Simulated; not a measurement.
# O2S2La2Cu2, r2SCAN +U: a self-consistent calculation at fixed positions

Program: an electronic-structure code (development build), plane waves with its own PAW datasets. The cell is strained, with displaced atoms. It was generated, and needn't be a real material.

## Input

Lengths are in Å, energies in eV and positions fractional. Keys for the starting density, mixing and convergence are left out.

```yaml
crystal:
  lattice:
    - [3.894107, -0.042828, 0.027261]
    - [-0.042828, 3.841947, -0.114278]
    - [0.058102, -0.243567, 8.278688]
  atoms:
    - { symbol: O, position: [0.234737, 0.668989, 0.99717] }
    - { symbol: O, position: [0.706997, 0.338504, 0.99498] }
    - { symbol: S, position: [0.297036, 0.284276, 0.697375] }
    - { symbol: S, position: [0.720089, 0.707483, 0.365916] }
    - { symbol: La, position: [0.21795, 0.26274, 0.162659] }
    - { symbol: La, position: [0.744303, 0.734137, 0.833607] }
    - { symbol: Cu, position: [0.260891, 0.776739, 0.509839] }
    - { symbol: Cu, position: [0.691828, 0.251099, 0.505532] }
kpoints:
  mp_grid: { grid: [5, 5, 2], shift: [0.0, 0.5, 0.5] }
magnetization:
  spin_polarized: true
scf:
  occupations: { method: fermi_dirac }
hamiltonian:
  pseudopotentials: { kind: paw }
  xc: r2scan
  hubbard:
    projectors: all-electron-ortho-atomic
    sites: [{ species: Cu, l: d, u_eff: 1.79 }]
basis:
  ecutwfc: 500
```

## Result

- Free energy: -28750.1430 eV per cell, -3593.7679 eV per atom (its zero depends on the PAW datasets)
- Energy extrapolated to zero smearing: -28750.1430 eV per cell
- Valence electrons: 84
- k-points at the start of the run: 25
- Spin: collinear, with every site's spin moment under 0.01 μB

Electrons near each atom are the smooth valence density's integral over a sphere (radii in Å: O 0.95, S 1.32, La 1.40, Cu 1.40). The spheres may overlap, only waves up to 11 Å⁻¹ are summed, and the values aren't ionic charges.

| Atom | Electrons |
|---|---|
| O 1 | 5.78 |
| O 2 | 5.80 |
| S 3 | 5.62 |
| S 4 | 5.70 |
| La 5 | 8.33 |
| La 6 | 8.50 |
| Cu 7 | 18.90 |
| Cu 8 | 19.06 |

Long-wave Fourier components of the smooth valence density, as the integral over the cell of the density times exp(-iG·r), in electrons:

| h k l | d, Å | Re | Im |
|---|---|---|---|
| 0 0 1 | 8.267 | -20.4 | 3.30 |
| 0 0 2 | 4.134 | 33.7 | -1.25 |
| 1 0 0 | 3.893 | -8.60 | -0.97 |
| 0 1 0 | 3.836 | -5.51 | -0.14 |
| 0 1 -1 | 3.561 | -3.58 | -0.75 |
| 1 0 1 | 3.540 | 4.12 | -2.18 |
| 1 0 -1 | 3.505 | 9.80 | 1.47 |
| 0 1 1 | 3.404 | -10.5 | -0.80 |
| 0 1 -2 | 2.898 | 8.31 | 2.17 |
| 1 0 2 | 2.853 | -17.7 | -0.01 |
| 1 0 -2 | 2.816 | 4.47 | 0.67 |
| 1 -1 0 | 2.762 | -22.6 | -7.63 |
| 0 0 3 | 2.756 | -22.3 | 1.80 |
| 0 1 2 | 2.733 | -9.93 | 0.35 |

This state isn't known to be the ground state.
